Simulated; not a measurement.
# I8C2Y2, a composed functional: a self-consistent calculation at fixed positions

Program: an electronic-structure code (development build), plane waves with its own PAW datasets. The cell is a known structure type with other elements put in, then strained and with its atoms displaced. It was generated, and needn't be a real material.

## Input

Lengths are in Å, energies in eV and positions fractional. Keys for the starting density, mixing and convergence are left out.

```yaml
crystal:
  lattice:
    - [-1.232167, 0.060983, 7.9464]
    - [6.846999, 0.072511, 0.26321]
    - [2.879942, 7.098737, 4.172876]
  atoms:
    - { symbol: I, position: [0.283458, 0.532249, 0.869509] }
    - { symbol: I, position: [0.738183, 0.086197, 0.960988] }
    - { symbol: I, position: [0.747569, 0.49506, 0.107719] }
    - { symbol: I, position: [0.135493, 0.849914, 0.148715] }
    - { symbol: I, position: [0.807011, 0.652444, 0.664692] }
    - { symbol: I, position: [0.572524, 0.071336, 0.670784] }
    - { symbol: I, position: [0.16571, 0.264133, 0.356128] }
    - { symbol: I, position: [0.434454, 0.890687, 0.354179] }
    - { symbol: C, position: [0.578572, 0.781738, 0.925936] }
    - { symbol: C, position: [0.510423, 0.273939, 0.93669] }
    - { symbol: "Y", position: [0.107032, 0.856283, 0.813137] }
    - { symbol: "Y", position: [0.848673, 0.087159, 0.269537] }
kpoints:
  mp_grid: { grid: [3, 3, 3], shift: [0.5, 0.5, 0.5] }
magnetization:
  spin_polarized: false
scf:
  occupations: { method: cold, width: 0.0231 }
  lower_state_search: "off"
hamiltonian:
  pseudopotentials: { kind: paw }
  xc: { exchange: pbe, correlation: pbe }
basis:
  ecutwfc: 420
```

## Result

- Free energy: -68297.7288 eV per cell, -5691.4774 eV per atom (its zero depends on the PAW datasets)
- Energy extrapolated to zero smearing: -68297.7288 eV per cell
- Valence electrons: 166
- k-points at the start of the run: 14
- Spin: not polarised

Electrons near each atom are the smooth valence density's integral over a sphere (radii in Å: I 1.40, C 1.06, Y 1.40). The spheres may overlap, only waves up to 11 Å⁻¹ are summed, and the values aren't ionic charges.

| Atom | Electrons |
|---|---|
| I 1 | 15.14 |
| I 2 | 15.11 |
| I 3 | 15.16 |
| I 4 | 15.12 |
| I 5 | 14.99 |
| I 6 | 15.08 |
| I 7 | 15.08 |
| I 8 | 15.15 |
| C 9 | 3.12 |
| C 10 | 3.07 |
| Y 11 | 8.78 |
| Y 12 | 8.74 |

Long-wave Fourier components of the smooth valence density, as its integral over the cell times exp(-iG·r), in electrons:

| h k l | d, Å | Re | Im |
|---|---|---|---|
| 0 0 1 | 7.030 | 21.1 | -2.41 |
| 1 0 1 | 6.999 | -7.96 | -4.81 |
| 1 0 0 | 6.891 | -3.37 | 9.18 |
| 0 1 1 | 6.182 | -21.9 | -6.43 |
| 0 1 0 | 6.070 | 19.7 | 9.43 |
| 1 -1 0 | 5.503 | -18.1 | -1.86 |
| 1 1 1 | 4.908 | 2.20 | 8.56 |
| 1 -1 -1 | 4.346 | -5.60 | -1.05 |
| 1 -1 1 | 4.320 | -3.50 | -7.00 |
| 1 1 2 | 4.078 | -4.56 | 4.00 |
| 1 0 2 | 4.074 | 31.7 | 1.58 |
| 1 0 -1 | 4.011 | 17.3 | 19.7 |
| 2 0 1 | 3.993 | -25.1 | -10.1 |
| 1 1 0 | 3.973 | -1.41 | 6.13 |

This state isn't known to be the ground state.
